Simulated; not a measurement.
# Mo2Zn2O8, PBE: a self-consistent calculation at fixed positions

Program: an electronic-structure code (development build), plane waves with its own PAW datasets. The cell matches entry 2240887 of the Crystallography Open Database, at 1.025 times its volume per atom.

## Input

Lengths are in Å, energies in eV and positions fractional. Keys for the starting density, mixing and convergence are left out.

```yaml
crystal:
  lattice:
    - [4.737521, 0.0, 0.0]
    - [0.0, 5.78627, 0.0]
    - [-0.026804, 0.0, 4.937116]
  atoms:
    - { symbol: Mo, position: [0.0, 0.8119, 0.25] }
    - { symbol: Mo, position: [0.0, 0.1881, 0.75] }
    - { symbol: Zn, position: [0.5, 0.69182, 0.75] }
    - { symbol: Zn, position: [0.5, 0.30818, 0.25] }
    - { symbol: O, position: [0.2538, 0.6236, 0.4014] }
    - { symbol: O, position: [0.7462, 0.6236, 0.0986] }
    - { symbol: O, position: [0.7462, 0.3764, 0.5986] }
    - { symbol: O, position: [0.2538, 0.3764, 0.9014] }
    - { symbol: O, position: [0.7835, 0.895, 0.5603] }
    - { symbol: O, position: [0.2165, 0.895, 0.9397] }
    - { symbol: O, position: [0.2165, 0.105, 0.4397] }
    - { symbol: O, position: [0.7835, 0.105, 0.0603] }
kpoints:
  mp_grid: { grid: [4, 3, 4], shift: [0.5, 0.5, 0.0] }
magnetization:
  spin_polarized: false
scf:
  occupations: { method: fermi_dirac }
  lower_state_search: "off"
hamiltonian:
  pseudopotentials: { kind: paw }
  xc: pbe
basis:
  ecutwfc: 420
```

## Result

- Free energy: -21091.2069 eV per cell, -1757.6006 eV per atom (its zero depends on the PAW datasets)
- Energy extrapolated to zero smearing: -21091.2068 eV per cell
- Valence electrons: 100
- k-points at the start of the run: 16
- Spin: not polarised

Electrons near each atom are the smooth valence density's integral over a sphere (radii in Å: Mo 1.40, Zn 1.40, O 0.95). The spheres may overlap, only waves up to 11 Å⁻¹ are summed, and the values aren't ionic charges.

| Atom | Electrons |
|---|---|
| Mo 1 | 13.82 |
| Mo 2 | 13.82 |
| Zn 3 | 11.37 |
| Zn 4 | 11.37 |
| O 5 | 5.73 |
| O 6 | 5.73 |
| O 7 | 5.73 |
| O 8 | 5.73 |
| O 9 | 5.74 |
| O 10 | 5.74 |
| O 11 | 5.74 |
| O 12 | 5.74 |

Long-wave Fourier components of the smooth valence density, as its integral over the cell times exp(-iG·r), in electrons:

| h k l | d, Å | Re | Im |
|---|---|---|---|
| 0 1 0 | 5.786 | 2.87 | 0.00 |
| 1 0 0 | 4.737 | 4.77 | 0.00 |
| 0 1 1 | 3.756 | 3.03 | 0.00 |
| 0 1 -1 | 3.756 | -3.03 | 0.00 |
| 1 1 0 | 3.666 | 16.8 | 0.00 |
| 1 -1 0 | 3.666 | 16.8 | 0.00 |
| 1 1 -1 | 2.949 | -28.2 | 0.00 |
| 1 -1 -1 | 2.949 | 28.2 | 0.00 |
| 1 1 1 | 2.937 | 27.7 | 0.00 |
| 1 -1 1 | 2.937 | -27.7 | 0.00 |
| 0 2 0 | 2.893 | -18.0 | 0.00 |
| 0 2 1 | 2.496 | 4.06 | 0.00 |
| 0 2 -1 | 2.496 | -4.06 | 0.00 |
| 1 2 0 | 2.469 | 3.35 | 0.00 |

This state isn't known to be the ground state.
